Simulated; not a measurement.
# AuAgCs2Br6, a composed functional: a self-consistent calculation at fixed positions

Program: an electronic-structure code (development build), plane waves with its own PAW datasets. The cell is a known structure type with other elements put in, then strained and with its atoms displaced. It was generated, and needn't be a real material.

## Input

Lengths are in Å, energies in eV and positions fractional. Keys for the starting density, mixing and convergence are left out.

```yaml
crystal:
  lattice:
    - [-0.186172, 8.022742, -0.065629]
    - [7.746639, -0.186172, -0.143929]
    - [3.887595, 3.96724, -5.928466]
  atoms:
    - { symbol: Au, position: [0.997792, 0.002508, 0.009635] }
    - { symbol: Ag, position: [0.499846, 0.511917, 0.991044] }
    - { symbol: Cs, position: [0.727771, 0.252191, 0.50231] }
    - { symbol: Cs, position: [0.237311, 0.742392, 0.497621] }
    - { symbol: Br, position: [0.277722, 0.278982, 0.427028] }
    - { symbol: Br, position: [0.721814, 0.721459, 0.571503] }
    - { symbol: Br, position: [0.226845, 0.22401, 0.992649] }
    - { symbol: Br, position: [0.214833, 0.772681, 0.002671] }
    - { symbol: Br, position: [0.783234, 0.787926, 0.006762] }
    - { symbol: Br, position: [0.794992, 0.229409, 0.986637] }
kpoints:
  mp_grid: { grid: [3, 3, 3], shift: [0.0, 0.0, 0.0] }
magnetization:
  spin_polarized: false
scf:
  occupations: { method: fermi_dirac, width: 0.1296 }
  lower_state_search: "off"
hamiltonian:
  pseudopotentials: { kind: paw }
  xc:
    exchange: { pbe: { weight: 1.0, kappa: 1.018, mu: 0.1635 } }
    correlation: pbe
basis:
  ecutwfc: 420
```

## Result

- Free energy: -48380.1397 eV per cell, -4838.0140 eV per atom (its zero depends on the PAW datasets)
- Energy extrapolated to zero smearing: -48380.1328 eV per cell
- Valence electrons: 98
- k-points at the start of the run: 14
- Spin: not polarised

Electrons near each atom are the smooth valence density's integral over a sphere (radii in Å: Au 1.40, Ag 1.40, Cs 1.40, Br 1.40). The spheres may overlap, only waves up to 11 Å⁻¹ are summed, and the values aren't ionic charges.

| Atom | Electrons |
|---|---|
| Au 1 | 18.00 |
| Ag 2 | 17.99 |
| Cs 3 | 6.68 |
| Cs 4 | 6.68 |
| Br 5 | 6.07 |
| Br 6 | 6.11 |
| Br 7 | 6.17 |
| Br 8 | 6.04 |
| Br 9 | 6.17 |
| Br 10 | 6.08 |

Long-wave Fourier components of the smooth valence density, as its integral over the cell times exp(-iG·r), in electrons:

| h k l | d, Å | Re | Im |
|---|---|---|---|
| 1 0 1 | 6.657 | 1.59 | -1.83 |
| 0 1 1 | 6.558 | 2.08 | -0.98 |
| 1 0 0 | 6.547 | 2.20 | -0.01 |
| 0 1 0 | 6.334 | 1.07 | 0.90 |
| 0 0 1 | 5.820 | 32.4 | 0.29 |
| 1 -1 0 | 5.704 | 32.3 | 0.92 |
| 1 1 1 | 5.438 | 32.1 | -2.18 |
| 1 -1 -1 | 4.104 | 31.5 | 2.98 |
| 1 1 2 | 4.052 | 31.8 | 0.72 |
| 1 -1 1 | 4.043 | 30.9 | 2.33 |
| 2 0 1 | 4.008 | 31.1 | 3.21 |
| 1 1 0 | 3.899 | 30.1 | 0.26 |
| 0 2 1 | 3.868 | 30.3 | -1.93 |
| 0 1 2 | 3.522 | 7.38 | -2.24 |

This state isn't known to be the ground state.
